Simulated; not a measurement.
# YRu2Ge2, r2SCAN0: a self-consistent calculation at fixed positions

Program: an electronic-structure code (development build), plane waves with its own PAW datasets. The cell is strained, with displaced atoms. It was generated, and needn't be a real material.

## Input

Lengths are in Å, energies in eV and positions fractional. Keys for the starting density, mixing and convergence are left out.

```yaml
crystal:
  lattice:
    - [-0.063466, 4.235784, 0.02038]
    - [4.184851, -0.063466, -0.15291]
    - [2.238702, 2.062433, -4.934901]
  atoms:
    - { symbol: "Y", position: [0.974308, 0.935968, 0.966651] }
    - { symbol: Ru, position: [0.716284, 0.272397, 0.480832], spin: 2.0 }
    - { symbol: Ru, position: [0.293389, 0.73194, 0.479522], spin: 2.0 }
    - { symbol: Ge, position: [0.370827, 0.377951, 0.271459] }
    - { symbol: Ge, position: [0.604603, 0.583413, 0.729906] }
kpoints:
  mp_grid: { grid: [3, 3, 2], shift: [0, 0, 0] }
magnetization:
  spin_polarized: true
scf:
  occupations: { method: methfessel_paxton, width: 0.0429 }
hamiltonian:
  pseudopotentials: { kind: paw }
  xc: r2scan0
basis:
  ecutwfc: 500
```

## Result

The hybrid ran on the mesh above. Its free energy and density were then corrected to a 5×5×4 mesh, by adding the change that an r2SCAN run showed between the two meshes.

- Free energy: -24243.6118 eV per cell, -4848.7224 eV per atom (its zero depends on the PAW datasets)
- Valence electrons: 71
- k-points at the start of the run: 10
- Spin: collinear, with every site's spin moment under 0.01 μB

Electrons near each atom are the smooth valence density's integral over a sphere (radii in Å: Y 1.40, Ru 1.40, Ge 1.40). The spheres may overlap, only waves up to 11 Å⁻¹ are summed, and the values aren't ionic charges.

| Atom | Electrons |
|---|---|
| Y 1 | 8.79 |
| Ru 2 | 15.72 |
| Ru 3 | 15.67 |
| Ge 4 | 13.95 |
| Ge 5 | 13.69 |

Long-wave Fourier components of the smooth valence density, as its integral over the cell times exp(-iG·r), in electrons:

| h k l | d, Å | Re | Im |
|---|---|---|---|
| 0 0 1 | 4.859 | -21.5 | -1.63 |
| 0 1 1 | 3.942 | -2.16 | 2.99 |
| 1 0 0 | 3.893 | -15.4 | 0.02 |
| 1 0 1 | 3.870 | -0.65 | 2.06 |
| 0 1 0 | 3.739 | -14.2 | 0.53 |
| 1 -1 0 | 3.018 | 6.21 | -1.82 |
| 1 1 1 | 2.930 | 2.49 | 5.52 |
| 0 1 2 | 2.655 | 17.3 | 4.60 |
| 1 -1 -1 | 2.634 | 15.7 | -3.97 |
| 1 0 -1 | 2.583 | 21.7 | 0.24 |
| 1 0 2 | 2.563 | 15.3 | 2.57 |
| 1 1 2 | 2.561 | 10.8 | 5.39 |
| 1 -1 1 | 2.499 | 18.1 | 1.49 |
| 0 1 -1 | 2.474 | 17.8 | 2.00 |

This state isn't known to be the ground state.
